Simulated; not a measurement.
# KAs2O6, r2SCAN: a self-consistent calculation at fixed positions

Program: an electronic-structure code (development build), plane waves with its own PAW datasets. The cell is a known structure type with other elements put in, at an estimated volume. It was generated, and needn't be a real material.

## Input

Lengths are in Å, energies in eV and positions fractional. Keys for the starting density, mixing and convergence are left out.

```yaml
crystal:
  lattice:
    - [4.982878, 0.0, 0.0]
    - [-2.491439, 4.315301, 0.0]
    - [0.0, 0.0, 5.023241]
  atoms:
    - { symbol: K, position: [0.0, 0.0, 0.0] }
    - { symbol: As, position: [0.3333, 0.6667, 0.5] }
    - { symbol: As, position: [0.6667, 0.3333, 0.5] }
    - { symbol: O, position: [0.6243, 0.0, 0.2913] }
    - { symbol: O, position: [0.0, 0.6243, 0.2913] }
    - { symbol: O, position: [0.3757, 0.3757, 0.2913] }
    - { symbol: O, position: [0.0, 0.3757, 0.7087] }
    - { symbol: O, position: [0.3757, 0.0, 0.7087] }
    - { symbol: O, position: [0.6243, 0.6243, 0.7087] }
kpoints:
  mp_grid: { grid: [4, 4, 4], shift: [0.0, 0.0, 0.5] }
magnetization:
  spin_polarized: false
scf:
  occupations: { method: fermi_dirac }
  lower_state_search: "off"
hamiltonian:
  pseudopotentials: { kind: paw }
  xc: r2scan
basis:
  ecutwfc: 500
```

## Result

- Free energy: -14677.7638 eV per cell, -1630.8626 eV per atom (its zero depends on the PAW datasets)
- Energy extrapolated to zero smearing: -14677.6432 eV per cell
- Valence electrons: 75
- k-points at the start of the run: 20
- Spin: not polarised

Electrons near each atom are the smooth valence density's integral over a sphere (radii in Å: K 1.40, As 1.40, O 0.95). The spheres may overlap, only waves up to 11 Å⁻¹ are summed, and the values aren't ionic charges.

| Atom | Electrons |
|---|---|
| K 1 | 8.12 |
| As 2 | 15.59 |
| As 3 | 15.59 |
| O 4 | 5.71 |
| O 5 | 5.71 |
| O 6 | 5.71 |
| O 7 | 5.71 |
| O 8 | 5.71 |
| O 9 | 5.71 |

Long-wave Fourier components of the smooth valence density, as its integral over the cell times exp(-iG·r), in electrons:

| h k l | d, Å | Re | Im |
|---|---|---|---|
| 0 0 1 | 5.023 | -26.0 | 0.00 |
| 0 1 0 | 4.315 | -9.46 | 0.00 |
| 1 0 0 | 4.315 | -9.46 | 0.00 |
| 1 -1 0 | 4.315 | -9.47 | 0.00 |
| 0 1 1 | 3.273 | 16.7 | 0.00 |
| 0 1 -1 | 3.273 | 16.7 | 0.00 |
| 1 0 1 | 3.273 | 16.7 | 0.00 |
| 1 0 -1 | 3.273 | 16.7 | 0.00 |
| 1 -1 1 | 3.273 | 16.8 | 0.00 |
| 1 -1 -1 | 3.273 | 16.8 | 0.00 |
| 0 0 2 | 2.512 | 1.48 | 0.00 |
| 1 1 0 | 2.491 | 10.4 | 0.00 |
| 1 -2 0 | 2.491 | 10.4 | 0.00 |
| 2 -1 0 | 2.491 | 10.4 | 0.00 |

This state isn't known to be the ground state.
